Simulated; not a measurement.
# DyTb, PBE: a self-consistent calculation at fixed positions

Program: an electronic-structure code (development build), plane waves with its own PAW datasets. The cell is a known structure type with other elements put in, then strained and with its atoms displaced. It was generated, and needn't be a real material.

## Input

Lengths are in Å, energies in eV and positions fractional. Keys for the starting density, mixing and convergence are left out.

```yaml
crystal:
  lattice:
    - [3.848937, 0.002452, 0.003516]
    - [0.002452, 3.802126, -0.005277]
    - [0.003516, -0.005277, 3.841844]
  atoms:
    - { symbol: Dy, position: [0.004213, 0.057058, 0.990946] }
    - { symbol: Tb, position: [0.452905, 0.512059, 0.529356] }
kpoints:
  mp_grid: { grid: [5, 5, 5], shift: [0.0, 0.0, 0.5] }
magnetization:
  spin_polarized: false
scf:
  occupations: { method: fermi_dirac }
  lower_state_search: "off"
hamiltonian:
  pseudopotentials: { kind: paw }
  xc: pbe
basis:
  ecutwfc: 420
```

## Result

- Free energy: -20540.4823 eV per cell, -10270.2412 eV per atom (its zero depends on the PAW datasets)
- Energy extrapolated to zero smearing: -20539.7801 eV per cell
- Valence electrons: 39
- k-points at the start of the run: 63
- Spin: not polarised

Electrons near each atom are the smooth valence density's integral over a sphere (radii in Å: Dy 1.40, Tb 1.40). The spheres may overlap, only waves up to 11 Å⁻¹ are summed, and the values aren't ionic charges.

| Atom | Electrons |
|---|---|
| Dy 1 | 18.03 |
| Tb 2 | 17.00 |

Long-wave Fourier components of the smooth valence density, as its integral over the cell times exp(-iG·r), in electrons:

| h k l | d, Å | Re | Im |
|---|---|---|---|
| 1 0 0 | 3.849 | 1.63 | -4.40 |
| 0 0 1 | 3.842 | 1.24 | 3.36 |
| 0 1 0 | 3.802 | 0.14 | -4.12 |
| 1 0 1 | 2.722 | 22.4 | 1.55 |
| 1 0 -1 | 2.717 | 21.2 | 3.97 |
| 1 1 0 | 2.707 | 21.3 | -2.06 |
| 0 1 -1 | 2.706 | 21.3 | -3.56 |
| 1 -1 0 | 2.703 | 21.0 | 7.69 |
| 0 1 1 | 2.699 | 21.5 | -6.21 |
| 1 -1 1 | 2.214 | 0.40 | 2.08 |
| 1 1 -1 | 2.213 | 0.75 | -7.63 |
| 1 1 1 | 2.212 | 0.47 | -3.47 |
| 1 -1 -1 | 2.207 | 1.94 | -1.98 |
| 2 0 0 | 1.925 | 14.5 | 3.69 |

This state isn't known to be the ground state.
